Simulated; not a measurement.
# S4Sm2K2, PBE +U: a self-consistent calculation at fixed positions

Program: an electronic-structure code (development build), plane waves with its own PAW datasets. The cell is a known structure type with other elements put in, at an estimated volume. It was generated, and needn't be a real material.

## Input

Lengths are in Å, energies in eV and positions fractional. Keys for the starting density, mixing and convergence are left out.

```yaml
crystal:
  lattice:
    - [0.0, 7.09785015, 0.0]
    - [4.09794983, 0.0, 0.0]
    - [0.0, -2.36595039, 7.34775401]
  atoms:
    - { symbol: S, position: [0.23501, 0.0, 0.70503] }
    - { symbol: S, position: [0.73501, 0.5, 0.70503] }
    - { symbol: S, position: [0.26499, 0.5, 0.29497] }
    - { symbol: S, position: [0.76499, 0.0, 0.29497] }
    - { symbol: Sm, position: [0.0, 0.5, 0.5], spin: 5.0 }
    - { symbol: Sm, position: [0.5, 0.0, 0.5], spin: 5.0 }
    - { symbol: K, position: [0.0, 0.0, 0.0] }
    - { symbol: K, position: [0.5, 0.5, 0.0] }
kpoints:
  mp_grid: { grid: [3, 5, 3], shift: [0.0, 0.5, 0.0] }
magnetization:
  spin_polarized: true
scf:
  occupations: { method: fermi_dirac, width: 0.0164 }
hamiltonian:
  pseudopotentials: { kind: paw }
  xc: pbe
  hubbard: { projectors: atomic, sites: [{ species: Sm, l: f, u_eff: 4.46 }] }
basis:
  ecutwfc: 420
```

## Result

- Free energy: -23185.0127 eV per cell, -2898.1266 eV per atom (its zero depends on the PAW datasets)
- Energy extrapolated to zero smearing: -23185.0127 eV per cell
- Valence electrons: 74
- k-points at the start of the run: 23 (the crystal's symmetry wasn't imposed)
- Spin: collinear
- Total spin moment of the cell: about 10.0 μB

Electrons near each atom are the smooth valence density's integral over a sphere (radii in Å: S 1.32, Sm 1.40, K 1.40). The spheres may overlap, only waves up to 11 Å⁻¹ are summed, and the values aren't ionic charges. The spin moments are the program's own, from other spheres that don't overlap.

| Atom | Electrons | Spin moment, μB |
|---|---|---|
| S 1 | 5.38 | -0.07 |
| S 2 | 5.39 | -0.07 |
| S 3 | 5.39 | -0.07 |
| S 4 | 5.38 | -0.07 |
| Sm 5 | 13.58 | 5.07 |
| Sm 6 | 13.58 | 5.07 |
| K 7 | 7.85 | 0.00 |
| K 8 | 7.85 | 0.00 |

Long-wave Fourier components of the smooth valence density, as its integral over the cell times exp(-iG·r), in electrons:

| h k l | d, Å | Re | Im |
|---|---|---|---|
| 0 0 1 | 7.348 | -18.2 | 0.00 |
| 0 0 2 | 3.674 | 20.0 | 0.00 |
| 1 1 0 | 3.504 | -6.79 | 0.00 |
| 1 -1 0 | 3.504 | -6.80 | 0.00 |
| 2 0 -1 | 3.504 | -6.80 | 0.00 |
| 1 1 -1 | 3.378 | 17.5 | 0.00 |
| 1 -1 -1 | 3.378 | 17.5 | 0.00 |
| 2 0 0 | 3.378 | 17.5 | 0.00 |
| 1 1 1 | 2.984 | 37.1 | 0.00 |
| 1 -1 1 | 2.984 | 37.1 | 0.00 |
| 2 0 -2 | 2.984 | 37.1 | 0.00 |
| 1 1 -2 | 2.764 | -2.30 | 0.00 |
| 1 -1 -2 | 2.764 | -2.30 | 0.00 |
| 2 0 1 | 2.764 | -2.30 | 0.00 |

This state isn't known to be the ground state. An open f shell has many self-consistent states, and a run often ends in a higher one.
